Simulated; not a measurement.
# EuAl9Co2, a composed functional: a self-consistent calculation at fixed positions

Program: an electronic-structure code (development build), plane waves with its own PAW datasets. The cell is a crystal's, with a point defect. It was generated, and needn't be a real material.

## Input

Lengths are in Å, energies in eV and positions fractional. Keys for the starting density, mixing and convergence are left out.

```yaml
crystal:
  lattice:
    - [7.983104, 0.132505, -0.071028]
    - [-3.876799, 6.577005, 0.070184]
    - [-0.035202, 0.019841, 3.918959]
  atoms:
    - { symbol: Eu, position: [0.996774, 0.000273, 0.972803] }
    - { symbol: Al, position: [0.331218, 0.677354, 0.007718] }
    - { symbol: Co, position: [0.652997, 0.324343, 0.996505] }
    - { symbol: Co, position: [0.50266, 0.010977, 0.00332] }
    - { symbol: Al, position: [0.503521, 0.505063, 0.977936] }
    - { symbol: Al, position: [0.010057, 0.512682, 0.990803] }
    - { symbol: Al, position: [0.235837, 0.427303, 0.515743] }
    - { symbol: Al, position: [0.786518, 0.217086, 0.482486] }
    - { symbol: Al, position: [0.577003, 0.785959, 0.467773] }
    - { symbol: Al, position: [0.77993, 0.576618, 0.47775] }
    - { symbol: Al, position: [0.21598, 0.794721, 0.504755] }
    - { symbol: Al, position: [0.421678, 0.193162, 0.548645] }
kpoints:
  mp_grid: { grid: [3, 3, 5], shift: [0.5, 0.0, 0.0] }
magnetization:
  spin_polarized: false
scf:
  occupations: { method: methfessel_paxton, width: 0.0211 }
  lower_state_search: "off"
hamiltonian:
  pseudopotentials: { kind: paw }
  xc: { exchange: slater, correlation: pbe }
basis:
  ecutwfc: 420
```

## Result

- Free energy: -23052.6310 eV per cell, -1921.0526 eV per atom (its zero depends on the PAW datasets)
- Energy extrapolated to zero smearing: -23052.6299 eV per cell
- Valence electrons: 78
- k-points at the start of the run: 23
- Spin: not polarised

Electrons near each atom are the smooth valence density's integral over a sphere (radii in Å: Eu 1.40, Al 1.40, Co 1.39). The spheres may overlap, only waves up to 11 Å⁻¹ are summed, and the values aren't ionic charges.

| Atom | Electrons |
|---|---|
| Eu 1 | 14.64 |
| Al 2 | 3.03 |
| Co 3 | 17.37 |
| Co 4 | 17.00 |
| Al 5 | 2.51 |
| Al 6 | 2.32 |
| Al 7 | 2.21 |
| Al 8 | 2.08 |
| Al 9 | 2.18 |
| Al 10 | 2.15 |
| Al 11 | 2.19 |
| Al 12 | 2.20 |

Long-wave Fourier components of the smooth valence density, as its integral over the cell times exp(-iG·r), in electrons:

| h k l | d, Å | Re | Im |
|---|---|---|---|
| 1 0 0 | 6.944 | -13.8 | 11.5 |
| 1 -1 0 | 6.739 | -11.6 | -12.9 |
| 0 1 0 | 6.640 | 16.5 | -13.0 |
| 2 -1 0 | 3.989 | 38.5 | 2.73 |
| 1 1 0 | 3.928 | 12.4 | 3.35 |
| 0 0 1 | 3.918 | 36.6 | 2.19 |
| 1 -2 0 | 3.816 | 12.0 | -1.87 |
| 2 0 0 | 3.472 | 18.6 | -11.9 |
| 1 0 -1 | 3.428 | -10.5 | 8.91 |
| 1 -1 -1 | 3.418 | -9.72 | -13.6 |
| 1 0 1 | 3.398 | -10.1 | 12.4 |
| 0 1 1 | 3.391 | 17.0 | -10.8 |
| 2 -2 0 | 3.369 | 16.0 | 12.6 |
| 0 1 -1 | 3.359 | 15.6 | -13.4 |

This state isn't known to be the ground state.
